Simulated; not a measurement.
# B4YLi, a composed functional: a self-consistent calculation at fixed positions

Program: an electronic-structure code (development build), plane waves with its own PAW datasets. The cell is a known structure type with other elements put in, at an estimated volume. It was generated, and needn't be a real material.

## Input

Lengths are in Å, energies in eV and positions fractional. Keys for the starting density, mixing and convergence are left out.

```yaml
crystal:
  lattice:
    - [3.653352, 0.0, 0.0]
    - [-1.826676, 3.163897, 0.0]
    - [0.0, 0.0, 5.815505]
  atoms:
    - { symbol: B, position: [0.6667, 0.3333, 0.22249] }
    - { symbol: B, position: [0.6666, 0.3333, 0.77751] }
    - { symbol: B, position: [0.3333, 0.6667, 0.30839] }
    - { symbol: B, position: [0.3334, 0.6667, 0.69161] }
    - { symbol: "Y", position: [0.0, 0.0, 0.0] }
    - { symbol: Li, position: [0.0, 0.0, 0.5] }
kpoints:
  mp_grid: { grid: [6, 6, 3], shift: [0.0, 0.0, 0.5] }
magnetization:
  spin_polarized: false
scf:
  occupations: { method: fermi_dirac }
  lower_state_search: "off"
hamiltonian:
  pseudopotentials: { kind: paw }
  xc: { exchange: r2scan, correlation: pbe }
basis:
  ecutwfc: 500
```

## Result

- Free energy: -4690.2767 eV per cell, -781.7128 eV per atom (its zero depends on the PAW datasets)
- Energy extrapolated to zero smearing: -4690.2759 eV per cell
- Valence electrons: 26
- k-points at the start of the run: 34
- Spin: not polarised

Electrons near each atom are the smooth valence density's integral over a sphere (radii in Å: B 1.15, Y 1.40, Li 1.40). The spheres may overlap, only waves up to 11 Å⁻¹ are summed, and the values aren't ionic charges.

| Atom | Electrons |
|---|---|
| B 1 | 2.62 |
| B 2 | 2.62 |
| B 3 | 2.55 |
| B 4 | 2.55 |
| Y 5 | 9.23 |
| Li 6 | 3.10 |

Long-wave Fourier components of the smooth valence density, as its integral over the cell times exp(-iG·r), in electrons:

| h k l | d, Å | Re | Im |
|---|---|---|---|
| 0 0 1 | 5.816 | 5.32 | 0.00 |
| 0 1 0 | 3.164 | 4.58 | -0.01 |
| 1 0 0 | 3.164 | 4.57 | 0.01 |
| 1 -1 0 | 3.164 | 4.57 | -0.01 |
| 0 0 2 | 2.908 | 2.68 | 0.00 |
| 0 1 1 | 2.779 | 3.22 | -1.19 |
| 0 1 -1 | 2.779 | 3.22 | -1.19 |
| 1 0 1 | 2.779 | 3.22 | 1.19 |
| 1 0 -1 | 2.779 | 3.22 | 1.20 |
| 1 -1 1 | 2.779 | 3.22 | -1.19 |
| 1 -1 -1 | 2.779 | 3.22 | -1.20 |
| 0 1 2 | 2.141 | 5.74 | 0.17 |
| 0 1 -2 | 2.141 | 5.74 | 0.17 |
| 1 0 2 | 2.141 | 5.75 | -0.17 |

This state isn't known to be the ground state.
